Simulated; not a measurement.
# S8Ge8, LDA: a self-consistent calculation at fixed positions

Program: an electronic-structure code (development build), plane waves with its own PAW datasets. The cell is a known structure type with other elements put in, then strained and with its atoms displaced. It was generated, and needn't be a real material.

## Input

Lengths are in Å, energies in eV and positions fractional. Keys for the starting density, mixing and convergence are left out.

```yaml
crystal:
  lattice:
    - [6.648091, 0.028496, -0.005453]
    - [0.05541, 12.524617, 0.131399]
    - [-0.560909, 0.043022, 4.375276]
  atoms:
    - { symbol: S, position: [0.199632, 0.046969, 0.812374] }
    - { symbol: S, position: [0.793664, 0.548625, 0.693163] }
    - { symbol: S, position: [0.804971, 0.951347, 0.200073] }
    - { symbol: S, position: [0.202992, 0.445518, 0.314313] }
    - { symbol: Ge, position: [0.671456, 0.142359, 0.8261] }
    - { symbol: Ge, position: [0.346273, 0.654531, 0.690105] }
    - { symbol: Ge, position: [0.335103, 0.863738, 0.165529] }
    - { symbol: Ge, position: [0.671725, 0.359535, 0.340665] }
    - { symbol: Ge, position: [0.046041, 0.147479, 0.461559] }
    - { symbol: Ge, position: [0.943907, 0.653181, 0.033229] }
    - { symbol: Ge, position: [0.946957, 0.850846, 0.521976] }
    - { symbol: Ge, position: [0.039796, 0.350952, 0.965553] }
    - { symbol: S, position: [0.40407, 0.147471, 0.052135] }
    - { symbol: S, position: [0.589444, 0.639762, 0.441243] }
    - { symbol: S, position: [0.600272, 0.856932, 0.949297] }
    - { symbol: S, position: [0.412732, 0.356719, 0.562111] }
kpoints:
  mp_grid: { grid: [3, 2, 4], shift: [0.0, 0.5, 0.0] }
magnetization:
  spin_polarized: false
scf:
  occupations: { method: fermi_dirac }
  lower_state_search: "off"
hamiltonian:
  pseudopotentials: { kind: paw }
  xc: lda
basis:
  ecutwfc: 420
```

## Result

- Free energy: -40673.0916 eV per cell, -2542.0682 eV per atom (its zero depends on the PAW datasets)
- Energy extrapolated to zero smearing: -40672.9475 eV per cell
- Valence electrons: 160
- k-points at the start of the run: 12
- Spin: not polarised

Electrons near each atom are the smooth valence density's integral over a sphere (radii in Å: S 1.32, Ge 1.40). The spheres may overlap, only waves up to 11 Å⁻¹ are summed, and the values aren't ionic charges.

| Atom | Electrons |
|---|---|
| S 1 | 5.53 |
| S 2 | 5.60 |
| S 3 | 5.68 |
| S 4 | 5.60 |
| Ge 5 | 12.78 |
| Ge 6 | 12.86 |
| Ge 7 | 12.84 |
| Ge 8 | 12.88 |
| Ge 9 | 12.79 |
| Ge 10 | 12.74 |
| Ge 11 | 12.98 |
| Ge 12 | 12.77 |
| S 13 | 5.51 |
| S 14 | 5.68 |
| S 15 | 5.58 |
| S 16 | 5.67 |

Long-wave Fourier components of the smooth valence density, as its integral over the cell times exp(-iG·r), in electrons:

| h k l | d, Å | Re | Im |
|---|---|---|---|
| 0 1 0 | 12.522 | 1.37 | 0.36 |
| 1 0 0 | 6.593 | 12.0 | 2.90 |
| 0 2 0 | 6.261 | -15.4 | 1.34 |
| 1 1 0 | 5.861 | 8.47 | -3.25 |
| 1 -1 0 | 5.807 | -6.57 | -0.29 |
| 1 2 0 | 4.566 | -0.15 | 1.06 |
| 1 -2 0 | 4.515 | -1.40 | -0.59 |
| 0 0 1 | 4.374 | 0.51 | 0.24 |
| 0 3 0 | 4.174 | 1.87 | -2.46 |
| 0 1 1 | 4.157 | 1.23 | 0.46 |
| 0 1 -1 | 4.103 | 1.59 | 2.43 |
| 1 0 -1 | 3.881 | -0.04 | 0.57 |
| 1 -1 -1 | 3.720 | -22.6 | 2.43 |
| 1 1 -1 | 3.695 | -24.2 | -2.19 |

This state isn't known to be the ground state.
